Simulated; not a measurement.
# YSn3, PBE: a self-consistent calculation at fixed positions

Program: an electronic-structure code (development build), plane waves with its own PAW datasets. The cell is a known structure type with other elements put in, then strained and with its atoms displaced. It was generated, and needn't be a real material.

## Input

Lengths are in Å, energies in eV and positions fractional. Keys for the starting density, mixing and convergence are left out.

```yaml
crystal:
  lattice:
    - [4.699837, -0.141659, 0.003523]
    - [-0.141659, 4.515524, 0.01626]
    - [0.003523, 0.01626, 4.771177]
  atoms:
    - { symbol: "Y", position: [0.999012, 0.0159, 0.011944] }
    - { symbol: Sn, position: [0.049071, 0.536529, 0.539764] }
    - { symbol: Sn, position: [0.472464, 0.014569, 0.508064] }
    - { symbol: Sn, position: [0.498348, 0.497789, 0.96489] }
kpoints:
  mp_grid: { grid: [4, 4, 4], shift: [0.5, 0.5, 0.5] }
magnetization:
  spin_polarized: false
scf:
  occupations: { method: fermi_dirac }
  lower_state_search: "off"
hamiltonian:
  pseudopotentials: { kind: paw }
  xc: pbe
basis:
  ecutwfc: 420
```

## Result

- Free energy: -21922.6186 eV per cell, -5480.6547 eV per atom (its zero depends on the PAW datasets)
- Energy extrapolated to zero smearing: -21922.5737 eV per cell
- Valence electrons: 53
- k-points at the start of the run: 32
- Spin: not polarised

Electrons near each atom are the smooth valence density's integral over a sphere (radii in Å: Y 1.40, Sn 1.40). The spheres may overlap, only waves up to 11 Å⁻¹ are summed, and the values aren't ionic charges.

| Atom | Electrons |
|---|---|
| Y 1 | 8.89 |
| Sn 2 | 12.32 |
| Sn 3 | 12.29 |
| Sn 4 | 12.30 |

Long-wave Fourier components of the smooth valence density, as its integral over the cell times exp(-iG·r), in electrons:

| h k l | d, Å | Re | Im |
|---|---|---|---|
| 0 0 1 | 4.771 | -3.10 | 5.07 |
| 1 0 0 | 4.693 | -3.51 | -5.23 |
| 0 1 0 | 4.509 | -2.99 | 0.56 |
| 1 -1 0 | 3.356 | -2.74 | -1.05 |
| 1 0 1 | 3.349 | -1.58 | 3.36 |
| 1 0 -1 | 3.343 | -3.11 | 4.78 |
| 0 1 1 | 3.289 | -3.82 | -5.82 |
| 0 1 -1 | 3.266 | -2.88 | 2.17 |
| 1 1 0 | 3.156 | -1.92 | 3.35 |
| 1 -1 -1 | 2.750 | 26.5 | 2.77 |
| 1 -1 1 | 2.740 | 26.4 | 0.93 |
| 1 1 1 | 2.640 | 23.6 | -3.88 |
| 1 1 -1 | 2.625 | 25.4 | -2.57 |
| 0 0 2 | 2.385 | 21.8 | -1.53 |

This state isn't known to be the ground state.
